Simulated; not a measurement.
# Nb4H8, PBE: a self-consistent calculation at fixed positions

Program: an electronic-structure code (development build), plane waves with its own PAW datasets. The cell is disordered. It was generated, and needn't be a real material.

## Input

Lengths are in Å, energies in eV and positions fractional. Keys for the starting density, mixing and convergence are left out.

```yaml
crystal:
  lattice:
    - [4.236838, 1.888632, 0.352694]
    - [-0.379412, 4.404255, 0.080709]
    - [-0.346165, 0.659779, 4.972984]
  atoms:
    - { symbol: Nb, position: [0.920781, 0.919639, 0.020848] }
    - { symbol: Nb, position: [0.476033, 0.670386, 0.259435] }
    - { symbol: Nb, position: [0.708956, 0.538687, 0.757338] }
    - { symbol: Nb, position: [0.095204, 0.290821, 0.338992] }
    - { symbol: H, position: [0.263588, 0.622013, 0.835562] }
    - { symbol: H, position: [0.544186, 0.009039, 0.505651] }
    - { symbol: H, position: [0.504559, 0.145777, 0.14672] }
    - { symbol: H, position: [0.84888, 0.971223, 0.44792] }
    - { symbol: H, position: [0.698087, 0.261922, 0.485571] }
    - { symbol: H, position: [0.104294, 0.74819, 0.544335] }
    - { symbol: H, position: [0.479044, 0.067644, 0.915428] }
    - { symbol: H, position: [0.836727, 0.728993, 0.405932] }
kpoints:
  mp_grid: { grid: [4, 4, 4], shift: [0.5, 0.0, 0.0] }
magnetization:
  spin_polarized: false
scf:
  occupations: { method: fermi_dirac }
  lower_state_search: "off"
hamiltonian:
  pseudopotentials: { kind: paw }
  xc: pbe
basis:
  ecutwfc: 420
```

## Result

- Free energy: -18328.8137 eV per cell, -1527.4011 eV per atom (its zero depends on the PAW datasets)
- Energy extrapolated to zero smearing: -18328.7313 eV per cell
- Valence electrons: 60
- k-points at the start of the run: 32
- Spin: not polarised

Electrons near each atom are the smooth valence density's integral over a sphere (radii in Å: Nb 1.40, H 0.66). The spheres may overlap, only waves up to 11 Å⁻¹ are summed, and the values aren't ionic charges.

| Atom | Electrons |
|---|---|
| Nb 1 | 11.71 |
| Nb 2 | 11.80 |
| Nb 3 | 11.61 |
| Nb 4 | 11.63 |
| H 5 | 0.65 |
| H 6 | 0.62 |
| H 7 | 0.68 |
| H 8 | 0.67 |
| H 9 | 0.72 |
| H 10 | 0.59 |
| H 11 | 0.60 |
| H 12 | 0.76 |

Long-wave Fourier components of the smooth valence density, as its integral over the cell times exp(-iG·r), in electrons:

| h k l | d, Å | Re | Im |
|---|---|---|---|
| 0 0 1 | 4.967 | 2.22 | -9.94 |
| 1 0 0 | 4.395 | 3.16 | 7.84 |
| 0 1 0 | 4.135 | -5.52 | 6.21 |
| 1 1 0 | 3.656 | 2.84 | -10.1 |
| 0 1 1 | 3.425 | 5.60 | 2.89 |
| 1 0 1 | 3.318 | -7.86 | 3.67 |
| 1 0 -1 | 3.266 | 12.3 | 5.00 |
| 1 1 1 | 3.160 | 4.06 | 8.12 |
| 0 1 -1 | 2.978 | 7.32 | 8.80 |
| 1 1 -1 | 2.768 | 6.29 | 6.08 |
| 1 -1 0 | 2.620 | 10.6 | 4.95 |
| 0 0 2 | 2.484 | -5.78 | 5.58 |
| 1 -1 -1 | 2.398 | -8.54 | -0.77 |
| 0 1 2 | 2.276 | 15.5 | -3.88 |

This state isn't known to be the ground state.
